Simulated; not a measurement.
# SrCs2F6, a composed functional: a self-consistent calculation at fixed positions

Program: an electronic-structure code (development build), plane waves with its own PAW datasets. The cell is a known structure type with other elements put in, at an estimated volume. It was generated, and needn't be a real material.

## Input

Lengths are in Å, energies in eV and positions fractional. Keys for the starting density, mixing and convergence are left out.

```yaml
crystal:
  lattice:
    - [3.265873, 5.656656, 0.0]
    - [-3.265873, 5.656656, 0.0]
    - [0.0, 0.0, 5.110913]
  atoms:
    - { symbol: Sr, position: [0.0, 0.0, 0.0] }
    - { symbol: Cs, position: [0.3333, 0.3334, 0.692] }
    - { symbol: Cs, position: [0.6667, 0.6666, 0.308] }
    - { symbol: F, position: [0.16, 0.68, 0.198] }
    - { symbol: F, position: [0.16, 0.16, 0.198] }
    - { symbol: F, position: [0.68, 0.16, 0.198] }
    - { symbol: F, position: [0.84, 0.32, 0.802] }
    - { symbol: F, position: [0.32, 0.84, 0.802] }
    - { symbol: F, position: [0.84, 0.84, 0.802] }
kpoints:
  mp_grid: { grid: [3, 3, 4], shift: [0.0, 0.0, 0.0] }
magnetization:
  spin_polarized: false
scf:
  occupations: { method: fermi_dirac, width: 0.0788 }
  lower_state_search: "off"
hamiltonian:
  pseudopotentials: { kind: paw }
  xc: { exchange: r2scan, correlation: pbesol }
basis:
  ecutwfc: 500
```

## Result

- Free energy: -19824.4366 eV per cell, -2202.7152 eV per atom (its zero depends on the PAW datasets)
- Energy extrapolated to zero smearing: -19824.3186 eV per cell
- Valence electrons: 70
- k-points at the start of the run: 14
- Spin: not polarised

Electrons near each atom are the smooth valence density's integral over a sphere (radii in Å: Sr 1.40, Cs 1.40, F 0.96). The spheres may overlap, only waves up to 11 Å⁻¹ are summed, and the values aren't ionic charges.

| Atom | Electrons |
|---|---|
| Sr 1 | 8.83 |
| Cs 2 | 6.68 |
| Cs 3 | 6.68 |
| F 4 | 6.66 |
| F 5 | 6.66 |
| F 6 | 6.66 |
| F 7 | 6.66 |
| F 8 | 6.66 |
| F 9 | 6.66 |

Long-wave Fourier components of the smooth valence density, as its integral over the cell times exp(-iG·r), in electrons:

| h k l | d, Å | Re | Im |
|---|---|---|---|
| 0 1 0 | 5.657 | 9.89 | 0.00 |
| 1 0 0 | 5.657 | 9.90 | 0.00 |
| 1 1 0 | 5.657 | 9.90 | 0.00 |
| 0 0 1 | 5.111 | 15.7 | 0.00 |
| 0 1 1 | 3.792 | 8.02 | 0.00 |
| 0 1 -1 | 3.792 | 11.9 | 0.00 |
| 1 0 1 | 3.792 | 8.02 | 0.00 |
| 1 0 -1 | 3.792 | 11.9 | 0.00 |
| 1 1 1 | 3.792 | 11.9 | 0.00 |
| 1 1 -1 | 3.792 | 8.02 | 0.00 |
| 1 2 0 | 3.266 | 0.78 | 0.00 |
| 1 -1 0 | 3.266 | 0.78 | 0.00 |
| 2 1 0 | 3.266 | 0.78 | 0.00 |
| 0 2 0 | 2.828 | -14.2 | 0.00 |

This state isn't known to be the ground state.
